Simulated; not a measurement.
# I6Hg2Pb2, r2SCAN: a self-consistent calculation at fixed positions

Program: an electronic-structure code (development build), plane waves with its own PAW datasets. The cell is a known structure type with other elements put in, then strained and with its atoms displaced. It was generated, and needn't be a real material.

## Input

Lengths are in Å, energies in eV and positions fractional. Keys for the starting density, mixing and convergence are left out.

```yaml
crystal:
  lattice:
    - [4.731059, -0.154339, -0.097919]
    - [2.61389, -7.27242, -0.187579]
    - [0.251032, -0.220841, -12.033926]
  atoms:
    - { symbol: I, position: [0.900052, 0.146421, 0.761454] }
    - { symbol: I, position: [0.093259, 0.846623, 0.238839] }
    - { symbol: Hg, position: [0.236734, 0.495692, 0.750448] }
    - { symbol: Hg, position: [0.75125, 0.508162, 0.256432] }
    - { symbol: I, position: [0.654776, 0.710963, 0.953546] }
    - { symbol: I, position: [0.356371, 0.282114, 0.441617] }
    - { symbol: I, position: [0.339535, 0.282663, 0.062713] }
    - { symbol: I, position: [0.642407, 0.725261, 0.559673] }
    - { symbol: Pb, position: [0.003845, 0.018806, 0.003344] }
    - { symbol: Pb, position: [0.996203, 0.987948, 0.505871] }
kpoints:
  mp_grid: { grid: [4, 3, 2], shift: [0.0, 0.0, 0.5] }
magnetization:
  spin_polarized: false
scf:
  occupations: { method: fermi_dirac, width: 0.0228 }
  lower_state_search: "off"
hamiltonian:
  pseudopotentials: { kind: paw }
  xc: r2scan
basis:
  ecutwfc: 500
```

## Result

- Free energy: -96669.0218 eV per cell, -9666.9022 eV per atom (its zero depends on the PAW datasets)
- Energy extrapolated to zero smearing: -96669.0123 eV per cell
- Valence electrons: 170
- k-points at the start of the run: 12
- Spin: not polarised

Electrons near each atom are the smooth valence density's integral over a sphere (radii in Å: I 1.40, Hg 1.40, Pb 1.40). The spheres may overlap, only waves up to 11 Å⁻¹ are summed, and the values aren't ionic charges.

| Atom | Electrons |
|---|---|
| I 1 | 15.07 |
| I 2 | 15.06 |
| Hg 3 | 18.39 |
| Hg 4 | 18.37 |
| I 5 | 15.04 |
| I 6 | 15.05 |
| I 7 | 15.06 |
| I 8 | 15.07 |
| Pb 9 | 11.85 |
| Pb 10 | 11.82 |

Long-wave Fourier components of the smooth valence density, as its integral over the cell times exp(-iG·r), in electrons:

| h k l | d, Å | Re | Im |
|---|---|---|---|
| 0 0 1 | 12.020 | 1.92 | -1.21 |
| 0 1 0 | 7.180 | -6.48 | 0.32 |
| 0 1 1 | 6.263 | 5.46 | -0.92 |
| 0 1 -1 | 6.070 | -4.33 | -2.89 |
| 0 0 2 | 6.010 | 3.09 | -2.22 |
| 0 1 2 | 4.691 | 33.3 | -2.36 |
| 1 1 0 | 4.574 | 6.47 | 0.24 |
| 0 1 -2 | 4.530 | 24.2 | 3.05 |
| 1 0 0 | 4.399 | 12.1 | 0.16 |
| 1 1 1 | 4.348 | -8.70 | -2.32 |
| 1 1 -1 | 4.206 | 10.2 | -3.49 |
| 1 0 1 | 4.166 | 5.08 | 0.61 |
| 1 0 -1 | 4.097 | 1.14 | -2.31 |
| 0 0 3 | 4.007 | -1.84 | -1.52 |

This state isn't known to be the ground state.
